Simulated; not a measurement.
# V5Sr, a composed functional: a self-consistent calculation at fixed positions

Program: an electronic-structure code (development build), plane waves with its own PAW datasets. The cell is a known structure type with other elements put in, at an estimated volume. It was generated, and needn't be a real material.

## Input

Lengths are in Å, energies in eV and positions fractional. Keys for the starting density, mixing and convergence are left out.

```yaml
crystal:
  lattice:
    - [5.24873683, 0.0, 0.0]
    - [-2.62436891, 4.54554031, 0.0]
    - [0.0, 0.0, 4.04854064]
  atoms:
    - { symbol: V, position: [0.3333, 0.6667, 0.0] }
    - { symbol: V, position: [0.6666, 0.3333, 0.0] }
    - { symbol: Sr, position: [0.0, 0.0, 0.0] }
    - { symbol: V, position: [0.5, 0.0, 0.5] }
    - { symbol: V, position: [0.5, 0.5, 0.5] }
    - { symbol: V, position: [0.0, 0.5, 0.5] }
kpoints:
  mp_grid: { grid: [4, 4, 5], shift: [0.0, 0.0, 0.0] }
magnetization:
  spin_polarized: false
scf:
  occupations: { method: fermi_dirac }
  lower_state_search: "off"
hamiltonian:
  pseudopotentials: { kind: paw }
  xc: { exchange: r2scan, correlation: pbe }
basis:
  ecutwfc: 500
```

## Result

- Free energy: -18133.7202 eV per cell, -3022.2867 eV per atom (its zero depends on the PAW datasets)
- Energy extrapolated to zero smearing: -18133.5629 eV per cell
- Valence electrons: 75
- k-points at the start of the run: 21
- Spin: not polarised

Electrons near each atom are the smooth valence density's integral over a sphere (radii in Å: V 1.40, Sr 1.40). The spheres may overlap, only waves up to 11 Å⁻¹ are summed, and the values aren't ionic charges.

| Atom | Electrons |
|---|---|
| V 1 | 12.52 |
| V 2 | 12.52 |
| Sr 3 | 8.31 |
| V 4 | 12.52 |
| V 5 | 12.52 |
| V 6 | 12.52 |

Long-wave Fourier components of the smooth valence density, as its integral over the cell times exp(-iG·r), in electrons:

| h k l | d, Å | Re | Im |
|---|---|---|---|
| 0 1 0 | 4.545 | -14.2 | 0.00 |
| 1 0 0 | 4.545 | -14.2 | 0.00 |
| 1 -1 0 | 4.545 | -14.2 | 0.00 |
| 0 0 1 | 4.048 | -3.65 | 0.00 |
| 0 1 1 | 3.023 | 4.78 | 0.00 |
| 0 1 -1 | 3.023 | 4.78 | 0.00 |
| 1 0 1 | 3.023 | 4.78 | 0.00 |
| 1 0 -1 | 3.023 | 4.78 | 0.00 |
| 1 -1 1 | 3.023 | 4.78 | 0.00 |
| 1 -1 -1 | 3.023 | 4.78 | 0.00 |
| 1 1 0 | 2.624 | 11.5 | 0.00 |
| 1 -2 0 | 2.624 | 11.5 | 0.00 |
| 2 -1 0 | 2.624 | 11.5 | 0.01 |
| 0 2 0 | 2.273 | 16.1 | 0.00 |

This state isn't known to be the ground state.
